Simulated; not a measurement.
# Mg2Na2As2, a composed functional: a self-consistent calculation at fixed positions

Program: an electronic-structure code (development build), plane waves with its own PAW datasets. The cell matches entry 9008321 of the Crystallography Open Database, at 0.983 times its volume per atom.

## Input

Lengths are in Å, energies in eV and positions fractional. Keys for the starting density, mixing and convergence are left out.

```yaml
crystal:
  lattice:
    - [4.39600341, 0.0, 0.0]
    - [0.0, 4.39600341, 0.0]
    - [0.0, 0.0, 7.09603626]
  atoms:
    - { symbol: Mg, position: [0.0, 0.0, 0.0] }
    - { symbol: Mg, position: [0.5, 0.5, 0.0] }
    - { symbol: Na, position: [0.5, 0.0, 0.6539] }
    - { symbol: Na, position: [0.0, 0.5, 0.3461] }
    - { symbol: As, position: [0.5, 0.0, 0.2234] }
    - { symbol: As, position: [0.0, 0.5, 0.7766] }
kpoints:
  mp_grid: { grid: [4, 4, 3], shift: [0.5, 0.5, 0.0] }
magnetization:
  spin_polarized: false
scf:
  occupations: { method: fermi_dirac }
  lower_state_search: "off"
hamiltonian:
  pseudopotentials: { kind: paw }
  xc:
    exchange: { pbe: { weight: 1.0, kappa: 0.671, mu: 0.1699 } }
    correlation: pbe
basis:
  ecutwfc: 420
```

## Result

- Free energy: -16455.1574 eV per cell, -2742.5262 eV per atom (its zero depends on the PAW datasets)
- Energy extrapolated to zero smearing: -16455.1574 eV per cell
- Valence electrons: 68
- k-points at the start of the run: 6
- Spin: not polarised

Electrons near each atom are the smooth valence density's integral over a sphere (radii in Å: Mg 1.40, Na 1.40, As 1.40). The spheres may overlap, only waves up to 11 Å⁻¹ are summed, and the values aren't ionic charges.

| Atom | Electrons |
|---|---|
| Mg 1 | 9.04 |
| Mg 2 | 9.04 |
| Na 3 | 8.24 |
| Na 4 | 8.24 |
| As 5 | 14.10 |
| As 6 | 14.10 |

Long-wave Fourier components of the smooth valence density, as its integral over the cell times exp(-iG·r), in electrons:

| h k l | d, Å | Re | Im |
|---|---|---|---|
| 0 0 1 | 7.096 | 13.5 | 0.00 |
| 0 1 1 | 3.737 | 0.00 | -10.9 |
| 0 1 -1 | 3.737 | 0.00 | 10.9 |
| 1 0 1 | 3.737 | 0.00 | 10.9 |
| 1 0 -1 | 3.737 | 0.00 | -10.9 |
| 0 0 2 | 3.548 | -11.0 | 0.00 |
| 1 1 0 | 3.108 | -19.7 | 0.00 |
| 1 -1 0 | 3.108 | -19.7 | 0.00 |
| 1 1 1 | 2.847 | 18.0 | 0.00 |
| 1 1 -1 | 2.847 | 18.0 | 0.00 |
| 1 -1 1 | 2.847 | 18.0 | 0.00 |
| 1 -1 -1 | 2.847 | 18.0 | 0.00 |
| 0 1 2 | 2.761 | 0.00 | -18.3 |
| 0 1 -2 | 2.761 | 0.00 | 18.3 |

This state isn't known to be the ground state.
